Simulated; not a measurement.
# Zr2Cl8Ru2, a composed functional: a self-consistent calculation at fixed positions

Program: an electronic-structure code (development build), plane waves with its own PAW datasets. The cell is a known structure type with other elements put in, at an estimated volume. It was generated, and needn't be a real material.

## Input

Lengths are in Å, energies in eV and positions fractional. Keys for the starting density, mixing and convergence are left out.

```yaml
crystal:
  lattice:
    - [0.0, 6.24963021, 0.0]
    - [6.24963021, 0.0, 0.0]
    - [3.12481561, 3.12481561, -6.7749286]
  atoms:
    - { symbol: Zr, position: [0.5, 0.5, 0.0] }
    - { symbol: Zr, position: [0.25, 0.75, 0.5] }
    - { symbol: Cl, position: [0.2548, 0.3486, 0.8356] }
    - { symbol: Cl, position: [0.0986, 0.1596, 0.3356] }
    - { symbol: Cl, position: [0.9096, 0.8158, 0.8356] }
    - { symbol: Cl, position: [0.5658, 0.5048, 0.3356] }
    - { symbol: Cl, position: [0.4952, 0.9014, 0.6644] }
    - { symbol: Cl, position: [0.6514, 0.0904, 0.1644] }
    - { symbol: Cl, position: [0.8404, 0.4342, 0.6644] }
    - { symbol: Cl, position: [0.1842, 0.7452, 0.1644] }
    - { symbol: Ru, position: [0.0, 0.0, 0.0] }
    - { symbol: Ru, position: [0.75, 0.25, 0.5] }
kpoints:
  mp_grid: { grid: [3, 3, 3], shift: [0.0, 0.0, 0.0] }
magnetization:
  spin_polarized: false
scf:
  occupations: { method: fermi_dirac }
  lower_state_search: "off"
hamiltonian:
  pseudopotentials: { kind: paw }
  xc: { exchange: r2scan, correlation: pbe }
basis:
  ecutwfc: 500
```

## Result

- Free energy: -28847.1110 eV per cell, -2403.9259 eV per atom (its zero depends on the PAW datasets)
- Energy extrapolated to zero smearing: -28846.9164 eV per cell
- Valence electrons: 112
- k-points at the start of the run: 6
- Spin: not polarised

Electrons near each atom are the smooth valence density's integral over a sphere (radii in Å: Zr 1.40, Cl 1.28, Ru 1.40). The spheres may overlap, only waves up to 11 Å⁻¹ are summed, and the values aren't ionic charges.

| Atom | Electrons |
|---|---|
| Zr 1 | 9.65 |
| Zr 2 | 9.65 |
| Cl 3 | 6.36 |
| Cl 4 | 6.36 |
| Cl 5 | 6.36 |
| Cl 6 | 6.36 |
| Cl 7 | 6.36 |
| Cl 8 | 6.36 |
| Cl 9 | 6.36 |
| Cl 10 | 6.36 |
| Ru 11 | 15.30 |
| Ru 12 | 15.30 |

Long-wave Fourier components of the smooth valence density, as its integral over the cell times exp(-iG·r), in electrons:

| h k l | d, Å | Re | Im |
|---|---|---|---|
| 0 1 0 | 5.675 | 4.82 | -4.82 |
| 0 1 1 | 5.675 | 4.82 | 4.82 |
| 1 0 0 | 5.675 | 4.82 | 4.82 |
| 1 0 1 | 5.675 | 4.82 | -4.82 |
| 1 -1 1 | 3.701 | 35.9 | 0.00 |
| 1 -1 -1 | 3.701 | 35.9 | 0.00 |
| 1 1 2 | 3.701 | 35.9 | 0.00 |
| 1 1 0 | 3.701 | 35.9 | 0.00 |
| 0 1 2 | 3.661 | 9.28 | -9.28 |
| 1 0 2 | 3.661 | 9.28 | 9.28 |
| 0 1 -1 | 3.661 | 9.28 | 9.28 |
| 1 0 -1 | 3.661 | 9.28 | -9.28 |
| 0 0 2 | 3.388 | 18.9 | 0.00 |
| 0 2 1 | 3.125 | 9.60 | 0.00 |

This state isn't known to be the ground state.
